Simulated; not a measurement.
# YBaPt2O5, a composed functional: a self-consistent calculation at fixed positions

Program: an electronic-structure code (development build), plane waves with its own PAW datasets. The cell is a known structure type with other elements put in, then strained and with its atoms displaced. It was generated, and needn't be a real material.

## Input

Lengths are in Å, energies in eV and positions fractional. Keys for the starting density, mixing and convergence are left out.

```yaml
crystal:
  lattice:
    - [3.916931, -0.006418, -0.050855]
    - [-0.006386, 3.903668, -0.144386]
    - [-0.097814, -0.279117, 7.443618]
  atoms:
    - { symbol: "Y", position: [0.93978, 0.054427, 0.51593] }
    - { symbol: Ba, position: [0.001284, 0.977599, 0.983018] }
    - { symbol: Pt, position: [0.501107, 0.531995, 0.305158] }
    - { symbol: Pt, position: [0.461104, 0.504506, 0.736224] }
    - { symbol: O, position: [0.50082, 0.535354, 0.985912] }
    - { symbol: O, position: [0.514835, 0.943283, 0.310586] }
    - { symbol: O, position: [0.529286, 0.991236, 0.67227] }
    - { symbol: O, position: [0.972457, 0.521884, 0.313598] }
    - { symbol: O, position: [0.963638, 0.529076, 0.706248] }
kpoints:
  mp_grid: { grid: [5, 5, 3], shift: [0.0, 0.0, 0.5] }
magnetization:
  spin_polarized: false
scf:
  occupations: { method: fermi_dirac }
  lower_state_search: "off"
hamiltonian:
  pseudopotentials: { kind: paw }
  xc: { exchange: r2scan, correlation: pbe }
basis:
  ecutwfc: 500
```

## Result

- Free energy: -37734.9518 eV per cell, -4192.7724 eV per atom (its zero depends on the PAW datasets)
- Energy extrapolated to zero smearing: -37734.9269 eV per cell
- Valence electrons: 87
- k-points at the start of the run: 38
- Spin: not polarised

Electrons near each atom are the smooth valence density's integral over a sphere (radii in Å: Y 1.40, Ba 1.40, Pt 1.40, O 0.95). The spheres may overlap, only waves up to 11 Å⁻¹ are summed, and the values aren't ionic charges.

| Atom | Electrons |
|---|---|
| Y 1 | 9.15 |
| Ba 2 | 7.44 |
| Pt 3 | 18.35 |
| Pt 4 | 17.83 |
| O 5 | 5.80 |
| O 6 | 6.18 |
| O 7 | 5.86 |
| O 8 | 5.88 |
| O 9 | 5.88 |

Long-wave Fourier components of the smooth valence density, as its integral over the cell times exp(-iG·r), in electrons:

| h k l | d, Å | Re | Im |
|---|---|---|---|
| 0 0 1 | 7.426 | -11.2 | 3.17 |
| 1 0 0 | 3.916 | -19.7 | 2.89 |
| 0 1 0 | 3.896 | -19.8 | 6.19 |
| 0 0 2 | 3.713 | -20.2 | 6.75 |
| 0 1 -1 | 3.561 | -4.92 | 2.09 |
| 1 0 -1 | 3.502 | -2.23 | -4.01 |
| 1 0 1 | 3.427 | 1.93 | -2.54 |
| 0 1 1 | 3.349 | 1.02 | 1.15 |
| 0 1 -2 | 2.794 | 24.5 | 2.83 |
| 1 -1 0 | 2.768 | 14.1 | 8.17 |
| 1 1 0 | 2.755 | 14.4 | -1.17 |
| 1 0 -2 | 2.731 | 18.4 | 6.20 |
| 1 0 2 | 2.660 | 18.2 | -2.27 |
| 1 1 -1 | 2.645 | 9.52 | -1.51 |

This state isn't known to be the ground state.
